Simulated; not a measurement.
# Bi2In2I2Se4, a composed functional: a self-consistent calculation at fixed positions

Program: an electronic-structure code (development build), plane waves with its own PAW datasets. The cell is a known structure type with other elements put in, at an estimated volume. It was generated, and needn't be a real material.

## Input

Lengths are in Å, energies in eV and positions fractional. Keys for the starting density, mixing and convergence are left out.

```yaml
crystal:
  lattice:
    - [0.0, 4.195664, 0.0]
    - [6.835469, -2.097832, 0.0]
    - [0.156687, 0.0, -10.200708]
  atoms:
    - { symbol: Bi, position: [0.28679, 0.57358, 0.31286] }
    - { symbol: Bi, position: [0.71321, 0.42642, 0.68714] }
    - { symbol: In, position: [0.0, 0.0, 0.5] }
    - { symbol: In, position: [0.0, 0.0, 0.0] }
    - { symbol: I, position: [0.36088, 0.72176, 0.9234] }
    - { symbol: I, position: [0.63912, 0.27824, 0.0766] }
    - { symbol: Se, position: [0.92128, 0.84256, 0.25835] }
    - { symbol: Se, position: [0.07872, 0.15744, 0.74165] }
    - { symbol: Se, position: [0.35803, 0.71606, 0.55798] }
    - { symbol: Se, position: [0.64197, 0.28394, 0.44202] }
kpoints:
  mp_grid: { grid: [5, 3, 2], shift: [0.0, 0.0, 0.0] }
magnetization:
  spin_polarized: false
scf:
  occupations: { method: fermi_dirac }
  lower_state_search: "off"
hamiltonian:
  pseudopotentials: { kind: paw }
  xc: { exchange: r2scan, correlation: pbesol }
basis:
  ecutwfc: 500
```

## Result

- Free energy: -73109.8572 eV per cell, -7310.9857 eV per atom (its zero depends on the PAW datasets)
- Energy extrapolated to zero smearing: -73109.8075 eV per cell
- Valence electrons: 154
- k-points at the start of the run: 16
- Spin: not polarised

Electrons near each atom are the smooth valence density's integral over a sphere (radii in Å: Bi 1.40, In 1.40, I 1.40, Se 1.40). The spheres may overlap, only waves up to 11 Å⁻¹ are summed, and the values aren't ionic charges.

| Atom | Electrons |
|---|---|
| Bi 1 | 12.63 |
| Bi 2 | 12.63 |
| In 3 | 11.34 |
| In 4 | 11.35 |
| I 5 | 15.14 |
| I 6 | 15.14 |
| Se 7 | 15.08 |
| Se 8 | 15.08 |
| Se 9 | 15.06 |
| Se 10 | 15.06 |

Long-wave Fourier components of the smooth valence density, as its integral over the cell times exp(-iG·r), in electrons:

| h k l | d, Å | Re | Im |
|---|---|---|---|
| 0 0 1 | 10.201 | -12.5 | 0.00 |
| 0 1 0 | 6.835 | 4.37 | 0.00 |
| 0 1 1 | 5.719 | 19.1 | 0.00 |
| 0 1 -1 | 5.638 | -1.97 | 0.00 |
| 0 0 2 | 5.100 | 13.6 | 0.00 |
| 0 1 2 | 4.118 | -1.51 | 0.00 |
| 0 1 -2 | 4.058 | 23.0 | 0.00 |
| 1 0 0 | 4.011 | 4.31 | 0.00 |
| 1 -1 0 | 4.011 | 4.31 | 0.00 |
| 1 0 1 | 3.739 | 11.3 | 0.00 |
| 1 -1 -1 | 3.739 | 11.3 | 0.00 |
| 1 0 -1 | 3.727 | -8.48 | 0.00 |
| 1 -1 1 | 3.727 | -8.48 | 0.00 |
| 0 2 0 | 3.417 | -24.5 | 0.00 |

This state isn't known to be the ground state.
